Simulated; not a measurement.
# Au2Bi4, a composed functional: a self-consistent calculation at fixed positions

Program: an electronic-structure code (development build), plane waves with its own PAW datasets. The cell is a known structure type with other elements put in, then strained and with its atoms displaced. It was generated, and needn't be a real material.

## Input

Lengths are in Å, energies in eV and positions fractional. Keys for the starting density, mixing and convergence are left out.

```yaml
crystal:
  lattice:
    - [-0.012683, -0.039795, 5.753359]
    - [3.771765, -3.773441, 2.894237]
    - [3.746664, 3.735657, -2.910663]
  atoms:
    - { symbol: Au, position: [0.235163, 0.042427, 0.002741] }
    - { symbol: Au, position: [0.805415, 0.99056, 0.04421] }
    - { symbol: Bi, position: [0.634258, 0.508944, 0.819301] }
    - { symbol: Bi, position: [0.183136, 0.165686, 0.498917] }
    - { symbol: Bi, position: [0.341836, 0.510174, 0.211689] }
    - { symbol: Bi, position: [0.812159, 0.821939, 0.503011] }
kpoints:
  mp_grid: { grid: [3, 2, 2], shift: [0, 0, 0] }
magnetization:
  spin_polarized: false
scf:
  occupations: { method: fermi_dirac, width: 0.0136 }
hamiltonian:
  pseudopotentials: { kind: paw }
  xc:
    exchange: hjs_pbesol
    correlation: pbesol
    exx: { coeff: 0.315, omega: 0.156 }
basis:
  ecutwfc: 420
```

## Result

The hybrid ran on the mesh above. Its free energy and density were then corrected to a 4×4×4 mesh, by adding the change that a PBEsol run showed between the two meshes.

- Free energy: -75299.9964 eV per cell, -12549.9994 eV per atom (its zero depends on the PAW datasets)
- Valence electrons: 98
- k-points at the start of the run: 8
- Spin: not polarised

Electrons near each atom are the smooth valence density's integral over a sphere (radii in Å: Au 1.40, Bi 1.40). The spheres may overlap, only waves up to 11 Å⁻¹ are summed, and the values aren't ionic charges.

| Atom | Electrons |
|---|---|
| Au 1 | 17.82 |
| Au 2 | 17.83 |
| Bi 3 | 12.69 |
| Bi 4 | 12.72 |
| Bi 5 | 12.71 |
| Bi 6 | 12.70 |

Long-wave Fourier components of the smooth valence density, as its integral over the cell times exp(-iG·r), in electrons:

| h k l | d, Å | Re | Im |
|---|---|---|---|
| 0 1 0 | 5.325 | 19.2 | -1.44 |
| 0 0 1 | 5.272 | 15.7 | -5.30 |
| 1 1 -1 | 4.588 | -0.21 | -0.33 |
| 1 0 -1 | 4.579 | 6.24 | 1.94 |
| 1 1 0 | 4.559 | 1.42 | -0.94 |
| 1 0 0 | 4.527 | 1.99 | -1.71 |
| 0 1 1 | 3.759 | 11.3 | -6.20 |
| 0 1 -1 | 3.734 | 11.1 | 0.53 |
| 1 2 -1 | 2.913 | 17.8 | 2.88 |
| 1 2 0 | 2.912 | -26.5 | -0.15 |
| 1 -1 -1 | 2.906 | -17.5 | -0.96 |
| 1 0 -2 | 2.904 | 18.9 | 3.90 |
| 1 1 -2 | 2.901 | -28.7 | -3.99 |
| 1 -1 0 | 2.887 | 32.5 | 0.66 |

This state isn't known to be the ground state.
